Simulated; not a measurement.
# Ag2ILi, a composed functional: a self-consistent calculation at fixed positions

Program: an electronic-structure code (development build), plane waves with its own PAW datasets. The cell is a known structure type with other elements put in, then strained and with its atoms displaced. It was generated, and needn't be a real material.

## Input

Lengths are in Å, energies in eV and positions fractional. Keys for the starting density, mixing and convergence are left out.

```yaml
crystal:
  lattice:
    - [0.039542, 3.53598, 3.513012]
    - [3.606944, -0.041125, 3.593679]
    - [3.596605, 3.606308, -0.030786]
  atoms:
    - { symbol: Ag, position: [0.128656, 0.19342, 0.376417] }
    - { symbol: Ag, position: [0.662794, 0.749173, 0.78301] }
    - { symbol: I, position: [0.496548, 0.391423, 0.585065] }
    - { symbol: Li, position: [0.078599, 0.963095, 0.980103] }
kpoints:
  mp_grid: { grid: [3, 3, 3], shift: [0, 0, 0] }
magnetization:
  spin_polarized: false
scf:
  occupations: { method: fermi_dirac }
hamiltonian:
  pseudopotentials: { kind: paw }
  xc: { exchange: pbe, correlation: pbe, exx: { coeff: 0.395 } }
basis:
  ecutwfc: 420
```

## Result

The hybrid ran on the mesh above. Its free energy and density were then corrected to a 5×4×4 mesh, by adding the change that a PBE run showed between the two meshes.

- Free energy: -22911.7155 eV per cell, -5727.9289 eV per atom (its zero depends on the PAW datasets)
- Valence electrons: 58
- k-points at the start of the run: 14
- Spin: not polarised

Electrons near each atom are the smooth valence density's integral over a sphere (radii in Å: Ag 1.40, I 1.40, Li 1.40). The spheres may overlap, only waves up to 11 Å⁻¹ are summed, and the values aren't ionic charges.

| Atom | Electrons |
|---|---|
| Ag 1 | 18.06 |
| Ag 2 | 18.03 |
| I 3 | 15.11 |
| Li 4 | 2.65 |

Long-wave Fourier components of the smooth valence density, as its integral over the cell times exp(-iG·r), in electrons:

| h k l | d, Å | Re | Im |
|---|---|---|---|
| 0 1 0 | 4.185 | -2.46 | -6.47 |
| 0 0 1 | 4.169 | -16.5 | 11.0 |
| 1 1 1 | 4.122 | -9.89 | -2.30 |
| 1 0 0 | 4.061 | -8.11 | 0.63 |
| 1 0 1 | 3.590 | -15.6 | -10.6 |
| 0 1 1 | 3.582 | -13.4 | 11.3 |
| 1 1 0 | 3.567 | -7.49 | -13.2 |
| 0 1 -1 | 2.571 | 20.1 | 20.9 |
| 1 1 2 | 2.546 | 30.5 | -6.57 |
| 1 2 1 | 2.546 | 26.3 | 17.4 |
| 1 -1 0 | 2.525 | 27.4 | 3.72 |
| 1 0 -1 | 2.510 | 16.5 | 21.9 |
| 2 1 1 | 2.492 | 21.4 | 18.7 |
| 1 0 2 | 2.184 | 6.09 | 2.94 |

This state isn't known to be the ground state.
